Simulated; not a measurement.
# NOSH3, PBEsol: a self-consistent calculation at fixed positions

Program: an electronic-structure code (development build), plane waves with its own PAW datasets. The system is an isolated atom, molecule or cluster in a periodic box.

## Input

Lengths are in Å, energies in eV and positions fractional. Keys for the starting density, mixing and convergence are left out.

```yaml
crystal:
  lattice:
    - [10.007273, 0.0, 0.0]
    - [0.0, 9.372169, 0.0]
    - [0.0, 0.0, 11.948374]
  atoms:
    - { symbol: "N", position: [0.503823865, 0.433044657, 0.394085869] }
    - { symbol: O, position: [0.510211452, 0.522794415, 0.487975753] }
    - { symbol: S, position: [0.405561808, 0.466688476, 0.583104962] }
    - { symbol: H, position: [0.43662863, 0.496771481, 0.339675323] }
    - { symbol: H, position: [0.594438192, 0.433556858, 0.365332903] }
    - { symbol: H, position: [0.415577418, 0.566955343, 0.660324677] }
kpoints:
  mp_grid: { grid: [1, 1, 1], shift: [0.0, 0.0, 0.0] }
magnetization:
  spin_polarized: false
scf:
  occupations: { method: fermi_dirac, width: 0.0495 }
  lower_state_search: "off"
hamiltonian:
  pseudopotentials: { kind: paw }
  xc: pbesol
basis:
  ecutwfc: 420
```

## Result

- Free energy: -1868.0003 eV per cell, -311.3334 eV per atom (its zero depends on the PAW datasets)
- Energy extrapolated to zero smearing: -1868.0003 eV per cell
- Valence electrons: 20
- k-points at the start of the run: 1
- Spin: not polarised

Electrons near each atom are the smooth valence density's integral over a sphere (radii in Å: N 1.02, O 0.95, S 1.32, H 0.66). The spheres may overlap, only waves up to 11 Å⁻¹ are summed, and the values aren't ionic charges.

| Atom | Electrons |
|---|---|
| N 1 | 5.45 |
| O 2 | 5.92 |
| S 3 | 5.99 |
| H 4 | 0.81 |
| H 5 | 1.05 |
| H 6 | 0.78 |

Long-wave Fourier components of the smooth valence density, as its integral over the cell times exp(-iG·r), in electrons:

| h k l | d, Å | Re | Im |
|---|---|---|---|
| 0 0 1 | 11.948 | -16.4 | -1.24 |
| 1 0 0 | 10.007 | -17.7 | -2.97 |
| 0 1 0 | 9.372 | -18.0 | -2.39 |
| 1 0 1 | 7.672 | 16.5 | 3.98 |
| 1 0 -1 | 7.672 | 12.6 | 0.55 |
| 0 1 1 | 7.374 | 13.7 | 2.82 |
| 0 1 -1 | 7.374 | 16.0 | 0.64 |
| 1 1 0 | 6.841 | 15.7 | 4.71 |
| 1 -1 0 | 6.841 | 16.3 | 0.55 |
| 0 0 2 | 5.974 | 8.36 | 1.79 |
| 1 1 1 | 5.937 | -13.5 | -5.24 |
| 1 1 -1 | 5.937 | -12.3 | -1.72 |
| 1 -1 1 | 5.937 | -16.4 | -1.79 |
| 1 -1 -1 | 5.937 | -10.7 | 0.74 |

This state isn't known to be the ground state.
